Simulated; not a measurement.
# Si8Li4Ca4, LDA: a self-consistent calculation at fixed positions

Program: an electronic-structure code (development build), plane waves with its own PAW datasets. The cell is strained, with displaced atoms. It was generated, and needn't be a real material.

## Input

Lengths are in Å, energies in eV and positions fractional. Keys for the starting density, mixing and convergence are left out.

```yaml
crystal:
  lattice:
    - [7.817393, 0.049097, 0.100812]
    - [0.02338, 3.84702, 0.067744]
    - [0.135048, 0.190575, 10.123986]
  atoms:
    - { symbol: Si, position: [0.224484, 0.261789, 0.429852] }
    - { symbol: Si, position: [0.279874, 0.744603, 0.926354] }
    - { symbol: Si, position: [0.729798, 0.253324, 0.073912] }
    - { symbol: Si, position: [0.768075, 0.74887, 0.571994] }
    - { symbol: Li, position: [0.994609, 0.245809, 0.612001] }
    - { symbol: Li, position: [0.502923, 0.751652, 0.11895] }
    - { symbol: Li, position: [0.498131, 0.247848, 0.889569] }
    - { symbol: Li, position: [0.002578, 0.729141, 0.386399] }
    - { symbol: Si, position: [0.670595, 0.254149, 0.676859] }
    - { symbol: Si, position: [0.835894, 0.757924, 0.175477] }
    - { symbol: Si, position: [0.153427, 0.248706, 0.821024] }
    - { symbol: Si, position: [0.341906, 0.749578, 0.324942] }
    - { symbol: Ca, position: [0.127094, 0.249637, 0.140567] }
    - { symbol: Ca, position: [0.366324, 0.748288, 0.634757] }
    - { symbol: Ca, position: [0.633381, 0.262899, 0.361864] }
    - { symbol: Ca, position: [0.855623, 0.734308, 0.860743] }
kpoints:
  mp_grid: { grid: [3, 5, 2], shift: [0.0, 0.5, 0.5] }
magnetization:
  spin_polarized: false
scf:
  occupations: { method: fermi_dirac }
  lower_state_search: "off"
hamiltonian:
  pseudopotentials: { kind: paw }
  xc: lda
basis:
  ecutwfc: 420
```

## Result

- Free energy: -12773.4898 eV per cell, -798.3431 eV per atom (its zero depends on the PAW datasets)
- Energy extrapolated to zero smearing: -12773.4052 eV per cell
- Valence electrons: 84
- k-points at the start of the run: 15
- Spin: not polarised

Electrons near each atom are the smooth valence density's integral over a sphere (radii in Å: Si 1.40, Li 1.40, Ca 1.40). The spheres may overlap, only waves up to 11 Å⁻¹ are summed, and the values aren't ionic charges.

| Atom | Electrons |
|---|---|
| Si 1 | 3.41 |
| Si 2 | 3.33 |
| Si 3 | 3.45 |
| Si 4 | 3.47 |
| Li 5 | 2.98 |
| Li 6 | 2.95 |
| Li 7 | 2.92 |
| Li 8 | 2.94 |
| Si 9 | 3.48 |
| Si 10 | 3.45 |
| Si 11 | 3.33 |
| Si 12 | 3.42 |
| Ca 13 | 8.52 |
| Ca 14 | 8.52 |
| Ca 15 | 8.54 |
| Ca 16 | 8.54 |

Long-wave Fourier components of the smooth valence density, as its integral over the cell times exp(-iG·r), in electrons:

| h k l | d, Å | Re | Im |
|---|---|---|---|
| 0 0 1 | 10.117 | -0.46 | -0.23 |
| 1 0 0 | 7.815 | -0.14 | 1.01 |
| 1 0 1 | 6.264 | 7.61 | 0.43 |
| 1 0 -1 | 6.109 | 8.15 | 0.78 |
| 0 0 2 | 5.058 | -3.68 | -0.12 |
| 1 0 2 | 4.298 | -8.68 | -0.94 |
| 1 0 -2 | 4.197 | 7.99 | 0.28 |
| 2 0 0 | 3.908 | -5.25 | -0.06 |
| 0 1 0 | 3.845 | -1.68 | -0.02 |
| 2 0 1 | 3.677 | -15.5 | -1.25 |
| 0 1 1 | 3.638 | -10.6 | -0.14 |
| 2 0 -1 | 3.614 | 15.3 | 1.23 |
| 0 1 -1 | 3.552 | 11.1 | -0.14 |
| 1 1 0 | 3.466 | -0.17 | -1.59 |

This state isn't known to be the ground state.
